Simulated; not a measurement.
# Cl2O8Sb2Co4, PBE: a self-consistent calculation at fixed positions

Program: an electronic-structure code (development build), plane waves with its own PAW datasets. The cell is a known structure type with other elements put in, then strained and with its atoms displaced. It was generated, and needn't be a real material.

## Input

Lengths are in Å, energies in eV and positions fractional. Keys for the starting density, mixing and convergence are left out.

```yaml
crystal:
  lattice:
    - [7.163298, 0.158572, -0.054687]
    - [0.151957, 6.536018, 0.026108]
    - [-0.139565, 0.017305, 5.145665]
  atoms:
    - { symbol: Cl, position: [0.244587, 0.244141, 0.83768] }
    - { symbol: Cl, position: [0.761992, 0.754778, 0.173937] }
    - { symbol: O, position: [0.447855, 0.751537, 0.667688] }
    - { symbol: O, position: [0.548509, 0.252048, 0.334608] }
    - { symbol: Sb, position: [0.237648, 0.751725, 0.5117] }
    - { symbol: Sb, position: [0.761203, 0.250363, 0.500825] }
    - { symbol: O, position: [0.062636, 0.757001, 0.745463] }
    - { symbol: O, position: [0.936014, 0.249885, 0.243189] }
    - { symbol: O, position: [0.209647, 0.546723, 0.303374] }
    - { symbol: O, position: [0.806978, 0.041617, 0.691273] }
    - { symbol: O, position: [0.798244, 0.455486, 0.694866] }
    - { symbol: O, position: [0.206171, 0.955982, 0.307362] }
    - { symbol: Co, position: [0.997167, 0.001689, 0.999268] }
    - { symbol: Co, position: [0.997843, 0.505069, 0.991276] }
    - { symbol: Co, position: [0.271318, 0.254394, 0.362607] }
    - { symbol: Co, position: [0.727942, 0.743629, 0.649083] }
kpoints:
  mp_grid: { grid: [3, 3, 4], shift: [0.5, 0.0, 0.0] }
magnetization:
  spin_polarized: false
scf:
  occupations: { method: fermi_dirac }
  lower_state_search: "off"
hamiltonian:
  pseudopotentials: { kind: paw }
  xc: pbe
basis:
  ecutwfc: 420
```

## Result

- Free energy: -40156.3287 eV per cell, -2509.7705 eV per atom (its zero depends on the PAW datasets)
- Energy extrapolated to zero smearing: -40156.0265 eV per cell
- Valence electrons: 160
- k-points at the start of the run: 19
- Spin: not polarised

Electrons near each atom are the smooth valence density's integral over a sphere (radii in Å: Cl 1.28, O 0.95, Sb 1.40, Co 1.39). The spheres may overlap, only waves up to 11 Å⁻¹ are summed, and the values aren't ionic charges.

| Atom | Electrons |
|---|---|
| Cl 1 | 6.17 |
| Cl 2 | 6.18 |
| O 3 | 5.87 |
| O 4 | 5.82 |
| Sb 5 | 15.74 |
| Sb 6 | 15.53 |
| O 7 | 5.80 |
| O 8 | 5.72 |
| O 9 | 5.85 |
| O 10 | 5.91 |
| O 11 | 5.91 |
| O 12 | 5.89 |
| Co 13 | 16.37 |
| Co 14 | 16.28 |
| Co 15 | 16.51 |
| Co 16 | 16.51 |

Long-wave Fourier components of the smooth valence density, as its integral over the cell times exp(-iG·r), in electrons:

| h k l | d, Å | Re | Im |
|---|---|---|---|
| 1 0 0 | 7.154 | 36.3 | 0.15 |
| 0 1 0 | 6.531 | -0.24 | 0.51 |
| 0 0 1 | 5.144 | -19.8 | 2.28 |
| 1 1 0 | 4.936 | -2.77 | -0.05 |
| 1 -1 0 | 4.717 | 4.38 | -0.93 |
| 1 0 -1 | 4.248 | 57.2 | -0.13 |
| 1 0 1 | 4.109 | 7.57 | 2.29 |
| 0 1 1 | 4.058 | -28.0 | 0.00 |
| 0 1 -1 | 4.025 | 28.8 | 1.01 |
| 1 1 -1 | 3.594 | -15.8 | 0.39 |
| 2 0 0 | 3.577 | -28.2 | 2.27 |
| 1 1 1 | 3.530 | -5.52 | -0.07 |
| 1 -1 -1 | 3.528 | 12.7 | 1.01 |
| 1 -1 1 | 3.428 | 7.04 | -0.17 |

This state isn't known to be the ground state.
